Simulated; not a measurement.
# H2HgN2S2, r2SCAN: a self-consistent calculation at fixed positions

Program: an electronic-structure code (development build), plane waves with its own PAW datasets. The cell is a known structure type with other elements put in, then strained and with its atoms displaced. It was generated, and needn't be a real material.

## Input

Lengths are in Å, energies in eV and positions fractional. Keys for the starting density, mixing and convergence are left out.

```yaml
crystal:
  lattice:
    - [-0.005483, 4.20899, 0.036719]
    - [5.557118, -2.111873, -0.00168]
    - [0.585081, -0.059013, -6.605528]
  atoms:
    - { symbol: H, position: [0.253074, 0.502335, 0.773127] }
    - { symbol: H, position: [0.71514, 0.471911, 0.233613] }
    - { symbol: Hg, position: [0.998163, 0.996074, 0.009504] }
    - { symbol: "N", position: [0.364162, 0.730475, 0.828244] }
    - { symbol: "N", position: [0.640712, 0.298104, 0.171106] }
    - { symbol: S, position: [0.095271, 0.238745, 0.667343] }
    - { symbol: S, position: [0.867424, 0.741463, 0.326787] }
kpoints:
  mp_grid: { grid: [5, 3, 3], shift: [0.5, 0.0, 0.5] }
magnetization:
  spin_polarized: false
scf:
  occupations: { method: fermi_dirac }
  lower_state_search: "off"
hamiltonian:
  pseudopotentials: { kind: paw }
  xc: r2scan
basis:
  ecutwfc: 500
```

## Result

- Free energy: -16427.8324 eV per cell, -2346.8332 eV per atom (its zero depends on the PAW datasets)
- Energy extrapolated to zero smearing: -16427.6174 eV per cell
- Valence electrons: 44
- k-points at the start of the run: 23
- Spin: not polarised

Electrons near each atom are the smooth valence density's integral over a sphere (radii in Å: H 0.66, Hg 1.40, N 1.02, S 1.32). The spheres may overlap, only waves up to 11 Å⁻¹ are summed, and the values aren't ionic charges.

| Atom | Electrons |
|---|---|
| H 1 | 0.64 |
| H 2 | 0.91 |
| Hg 3 | 18.42 |
| N 4 | 4.25 |
| N 5 | 4.45 |
| S 6 | 4.98 |
| S 7 | 5.02 |

Long-wave Fourier components of the smooth valence density, as its integral over the cell times exp(-iG·r), in electrons:

| h k l | d, Å | Re | Im |
|---|---|---|---|
| 0 0 1 | 6.606 | 17.5 | -1.15 |
| 0 1 0 | 5.534 | 13.7 | 0.43 |
| 0 1 1 | 4.432 | 14.5 | 0.67 |
| 0 1 -1 | 4.075 | 14.4 | 0.41 |
| 1 -1 0 | 3.935 | 14.8 | -0.32 |
| 1 0 0 | 3.932 | 15.0 | 0.89 |
| 1 -1 -1 | 3.453 | 20.0 | 0.95 |
| 1 0 1 | 3.400 | 18.8 | -0.37 |
| 1 0 -1 | 3.359 | -0.10 | 0.41 |
| 1 -1 1 | 3.313 | -0.30 | -1.91 |
| 0 0 2 | 3.303 | 5.04 | -1.71 |
| 0 1 2 | 2.949 | 4.73 | -1.14 |
| 1 -2 0 | 2.776 | 13.9 | 0.43 |
| 1 1 0 | 2.773 | 14.4 | -0.57 |

This state isn't known to be the ground state.
